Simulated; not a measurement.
# In2Si2Hg7, r2SCAN with spin-orbit coupling: a self-consistent calculation at fixed positions

Program: an electronic-structure code (development build), plane waves with its own PAW datasets. The cell is a known structure type with other elements put in, at an estimated volume. It was generated, and needn't be a real material.

## Input

Lengths are in Å, energies in eV and positions fractional. Keys for the starting density, mixing and convergence are left out.

```yaml
crystal:
  lattice:
    - [4.13385, 5.367891, 0.0]
    - [4.13385, -5.367891, 0.0]
    - [1.315196, 0.0, -5.72409]
  atoms:
    - { symbol: In, position: [0.30771, 0.69229, 0.0] }
    - { symbol: In, position: [0.69229, 0.30771, 0.0] }
    - { symbol: Si, position: [0.2203, 0.2203, 0.5899] }
    - { symbol: Si, position: [0.7797, 0.7797, 0.4101] }
    - { symbol: Hg, position: [0.0, 0.0, 0.5] }
    - { symbol: Hg, position: [0.3902, 0.3902, 0.2823] }
    - { symbol: Hg, position: [0.6098, 0.6098, 0.7177] }
    - { symbol: Hg, position: [0.3912, 0.0784, 0.7817] }
    - { symbol: Hg, position: [0.9216, 0.6088, 0.2183] }
    - { symbol: Hg, position: [0.6088, 0.9216, 0.2183] }
    - { symbol: Hg, position: [0.0784, 0.3912, 0.7817] }
kpoints:
  mp_grid: { grid: [3, 3, 3], shift: [0.0, 0.0, 0.0] }
magnetization:
  noncollinear: true
  spin_orbit: true
scf:
  occupations: { method: gaussian, width: 0.0183 }
hamiltonian:
  pseudopotentials: { kind: paw_fr }
  xc: r2scan
basis:
  ecutwfc: 500
```

## Result

- Free energy: -109086.3547 eV per cell, -9916.9413 eV per atom (its zero depends on the PAW datasets)
- Energy extrapolated to zero smearing: -109086.3540 eV per cell
- Valence electrons: 174
- k-points at the start of the run: 10
- Spin: spinor wavefunctions, with every site's spin moment under 0.01 μB

Electrons near each atom are the smooth valence density's integral over a sphere (radii in Å: In 1.40, Si 1.40, Hg 1.40). The spheres may overlap, only waves up to 11 Å⁻¹ are summed, and the values aren't ionic charges.

| Atom | Electrons |
|---|---|
| In 1 | 11.76 |
| In 2 | 11.76 |
| Si 3 | 6.55 |
| Si 4 | 6.55 |
| Hg 5 | 19.35 |
| Hg 6 | 19.05 |
| Hg 7 | 19.05 |
| Hg 8 | 19.00 |
| Hg 9 | 19.00 |
| Hg 10 | 19.00 |
| Hg 11 | 19.00 |

Long-wave Fourier components of the smooth valence density, as its integral over the cell times exp(-iG·r), in electrons:

| h k l | d, Å | Re | Im |
|---|---|---|---|
| 0 1 0 | 6.444 | -12.8 | 0.00 |
| 1 0 0 | 6.444 | -12.8 | 0.00 |
| 0 0 1 | 5.724 | 6.37 | 0.00 |
| 1 -1 0 | 5.368 | 14.3 | 0.00 |
| 0 1 1 | 4.720 | -0.92 | 0.00 |
| 1 0 1 | 4.720 | -0.92 | 0.00 |
| 1 1 0 | 4.029 | -23.7 | 0.00 |
| 0 1 -1 | 3.943 | -32.7 | 0.00 |
| 1 0 -1 | 3.943 | -32.7 | 0.00 |
| 1 -1 1 | 3.916 | -42.6 | 0.00 |
| 1 -1 -1 | 3.916 | -42.6 | 0.00 |
| 1 1 1 | 3.709 | 33.2 | 0.00 |
| 1 -2 0 | 3.271 | 2.69 | 0.00 |
| 2 -1 0 | 3.271 | 2.69 | 0.00 |

This state isn't known to be the ground state.
